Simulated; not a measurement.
# Yb2Ir4, PBE: a self-consistent calculation at fixed positions

Program: an electronic-structure code (development build), plane waves with its own PAW datasets. The cell is strained, with displaced atoms. It was generated, and needn't be a real material.

## Input

Lengths are in Å, energies in eV and positions fractional. Keys for the starting density, mixing and convergence are left out.

```yaml
crystal:
  lattice:
    - [0.010078, 3.916459, 3.818313]
    - [3.726743, 0.045842, 3.782549]
    - [3.741035, 3.894988, 0.03155]
  atoms:
    - { symbol: Yb, position: [0.003996, 0.998522, 0.993372] }
    - { symbol: Yb, position: [0.251873, 0.260966, 0.243658] }
    - { symbol: Ir, position: [0.619212, 0.639924, 0.628511] }
    - { symbol: Ir, position: [0.121833, 0.628652, 0.624464] }
    - { symbol: Ir, position: [0.619648, 0.622448, 0.11748] }
    - { symbol: Ir, position: [0.623146, 0.127235, 0.631071] }
kpoints:
  mp_grid: { grid: [4, 4, 4], shift: [0.0, 0.0, 0.0] }
magnetization:
  spin_polarized: false
scf:
  occupations: { method: fermi_dirac, width: 0.0105 }
  lower_state_search: "off"
hamiltonian:
  pseudopotentials: { kind: paw }
  xc: pbe
basis:
  ecutwfc: 420
```

## Result

- Free energy: -75334.7471 eV per cell, -12555.7912 eV per atom (its zero depends on the PAW datasets)
- Energy extrapolated to zero smearing: -75334.7433 eV per cell
- Valence electrons: 116
- k-points at the start of the run: 36
- Spin: not polarised

Electrons near each atom are the smooth valence density's integral over a sphere (radii in Å: Yb 1.40, Ir 1.40). The spheres may overlap, only waves up to 11 Å⁻¹ are summed, and the values aren't ionic charges.

| Atom | Electrons |
|---|---|
| Yb 1 | 22.12 |
| Yb 2 | 22.11 |
| Ir 3 | 16.07 |
| Ir 4 | 16.06 |
| Ir 5 | 16.08 |
| Ir 6 | 16.07 |

Long-wave Fourier components of the smooth valence density, as its integral over the cell times exp(-iG·r), in electrons:

| h k l | d, Å | Re | Im |
|---|---|---|---|
| 1 1 1 | 4.417 | 3.20 | 0.36 |
| 1 0 0 | 4.402 | 0.32 | -2.20 |
| 0 0 1 | 4.370 | 2.87 | 0.66 |
| 0 1 0 | 4.348 | 0.64 | -0.17 |
| 1 0 1 | 3.882 | -1.42 | -0.25 |
| 1 1 0 | 3.784 | 0.03 | 1.23 |
| 0 1 1 | 3.729 | -1.76 | 1.50 |
| 2 1 1 | 2.734 | 30.7 | 0.32 |
| 1 1 2 | 2.698 | 30.6 | -0.02 |
| 0 1 -1 | 2.686 | 30.3 | -2.95 |
| 1 -1 0 | 2.681 | 30.3 | 1.04 |
| 1 0 -1 | 2.658 | 30.1 | -0.88 |
| 1 2 1 | 2.654 | 30.1 | 1.65 |
| 2 1 2 | 2.342 | 25.0 | -22.5 |

This state isn't known to be the ground state.
